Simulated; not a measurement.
# Sc3As, a composed functional: a self-consistent calculation at fixed positions

Program: an electronic-structure code (development build), plane waves with its own PAW datasets. The cell is a known structure type with other elements put in, at an estimated volume. It was generated, and needn't be a real material.

## Input

Lengths are in Å, energies in eV and positions fractional. Keys for the starting density, mixing and convergence are left out.

```yaml
crystal:
  lattice:
    - [4.479602, 0.0, 0.0]
    - [0.0, 4.479602, 0.0]
    - [0.0, 0.0, 4.479602]
  atoms:
    - { symbol: Sc, position: [0.0, 0.5, 0.5] }
    - { symbol: Sc, position: [0.5, 0.0, 0.5] }
    - { symbol: Sc, position: [0.5, 0.5, 0.0] }
    - { symbol: As, position: [0.0, 0.0, 0.0] }
kpoints:
  mp_grid: { grid: [4, 4, 4], shift: [0.0, 0.0, 0.0] }
magnetization:
  spin_polarized: false
scf:
  occupations: { method: fermi_dirac }
  lower_state_search: "off"
hamiltonian:
  pseudopotentials: { kind: paw }
  xc:
    exchange: { pbe: { weight: 1.0, kappa: 1.124, mu: 0.1371 } }
    correlation: pbesol
basis:
  ecutwfc: 420
```

## Result

- Free energy: -11173.2661 eV per cell, -2793.3165 eV per atom (its zero depends on the PAW datasets)
- Energy extrapolated to zero smearing: -11173.1366 eV per cell
- Valence electrons: 48
- k-points at the start of the run: 10
- Spin: not polarised

Electrons near each atom are the smooth valence density's integral over a sphere (radii in Å: Sc 1.40, As 1.40). The spheres may overlap, only waves up to 11 Å⁻¹ are summed, and the values aren't ionic charges.

| Atom | Electrons |
|---|---|
| Sc 1 | 9.53 |
| Sc 2 | 9.53 |
| Sc 3 | 9.53 |
| As 4 | 13.94 |

Long-wave Fourier components of the smooth valence density, as its integral over the cell times exp(-iG·r), in electrons:

| h k l | d, Å | Re | Im |
|---|---|---|---|
| 0 0 1 | 4.480 | 3.95 | 0.00 |
| 0 1 0 | 4.480 | 3.95 | 0.00 |
| 1 0 0 | 4.480 | 3.95 | 0.00 |
| 0 1 1 | 3.168 | 3.95 | 0.00 |
| 0 1 -1 | 3.168 | 3.95 | 0.00 |
| 1 0 1 | 3.168 | 3.95 | 0.00 |
| 1 0 -1 | 3.168 | 3.95 | 0.00 |
| 1 1 0 | 3.168 | 3.95 | 0.00 |
| 1 -1 0 | 3.168 | 3.95 | 0.00 |
| 1 1 1 | 2.586 | 25.5 | 0.00 |
| 1 1 -1 | 2.586 | 25.5 | 0.00 |
| 1 -1 1 | 2.586 | 25.5 | 0.00 |
| 1 -1 -1 | 2.586 | 25.5 | 0.00 |
| 0 0 2 | 2.240 | 22.1 | 0.00 |

This state isn't known to be the ground state.
